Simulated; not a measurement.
# EuAg4In8, PBE: a self-consistent calculation at fixed positions

Program: an electronic-structure code (development build), plane waves with its own PAW datasets. The cell is strained, with displaced atoms. It was generated, and needn't be a real material.

## Input

Lengths are in Å, energies in eV and positions fractional. Keys for the starting density, mixing and convergence are left out.

```yaml
crystal:
  lattice:
    - [-0.009154, 0.234144, 5.613607]
    - [4.955579, -5.096158, 2.599575]
    - [4.834265, 4.96569, -2.61517]
  atoms:
    - { symbol: Eu, position: [0.990854, 0.000782, 0.966006] }
    - { symbol: Ag, position: [0.47118, 0.022019, 0.522574] }
    - { symbol: Ag, position: [0.519026, 0.494995, 0.997077] }
    - { symbol: Ag, position: [0.967883, 0.998645, 0.49371] }
    - { symbol: Ag, position: [0.022079, 0.506437, 0.984048] }
    - { symbol: In, position: [0.018092, 0.371821, 0.347232] }
    - { symbol: In, position: [0.371744, 0.634606, 0.372393] }
    - { symbol: In, position: [0.979597, 0.681501, 0.670698] }
    - { symbol: In, position: [0.63107, 0.38646, 0.659766] }
    - { symbol: In, position: [0.481208, 0.783401, 0.762084] }
    - { symbol: In, position: [0.27443, 0.216684, 0.786098] }
    - { symbol: In, position: [0.51463, 0.206646, 0.233222] }
    - { symbol: In, position: [0.661383, 0.811579, 0.246331] }
kpoints:
  mp_grid: { grid: [4, 3, 3], shift: [0.0, 0.5, 0.0] }
magnetization:
  spin_polarized: false
scf:
  occupations: { method: fermi_dirac }
  lower_state_search: "off"
hamiltonian:
  pseudopotentials: { kind: paw }
  xc: pbe
basis:
  ecutwfc: 420
```

## Result

- Free energy: -83904.3969 eV per cell, -6454.1844 eV per atom (its zero depends on the PAW datasets)
- Energy extrapolated to zero smearing: -83903.9152 eV per cell
- Valence electrons: 197
- k-points at the start of the run: 19
- Spin: not polarised

Electrons near each atom are the smooth valence density's integral over a sphere (radii in Å: Eu 1.40, Ag 1.40, In 1.40). The spheres may overlap, only waves up to 11 Å⁻¹ are summed, and the values aren't ionic charges.

| Atom | Electrons |
|---|---|
| Eu 1 | 14.74 |
| Ag 2 | 18.27 |
| Ag 3 | 18.14 |
| Ag 4 | 18.17 |
| Ag 5 | 18.14 |
| In 6 | 11.43 |
| In 7 | 11.54 |
| In 8 | 11.57 |
| In 9 | 11.55 |
| In 10 | 11.61 |
| In 11 | 11.59 |
| In 12 | 11.53 |
| In 13 | 11.58 |

Long-wave Fourier components of the smooth valence density, as its integral over the cell times exp(-iG·r), in electrons:

| h k l | d, Å | Re | Im |
|---|---|---|---|
| 0 1 0 | 7.178 | -2.17 | 0.66 |
| 0 0 1 | 6.995 | -6.72 | 8.90 |
| 0 1 -1 | 5.134 | -31.8 | -2.74 |
| 1 0 0 | 5.091 | -8.17 | -0.67 |
| 0 1 1 | 4.894 | -38.3 | -1.60 |
| 1 0 -1 | 4.864 | 0.72 | -5.82 |
| 1 1 0 | 4.857 | -3.06 | 3.00 |
| 1 1 -1 | 4.759 | -1.52 | -2.52 |
| 1 -1 0 | 3.686 | 10.7 | 0.89 |
| 1 0 1 | 3.633 | 13.4 | 3.41 |
| 0 2 0 | 3.589 | 31.6 | -0.32 |
| 1 -1 -1 | 3.554 | -4.57 | -5.16 |
| 1 1 1 | 3.503 | 9.50 | 1.95 |
| 0 0 2 | 3.497 | 20.3 | 9.59 |

This state isn't known to be the ground state.
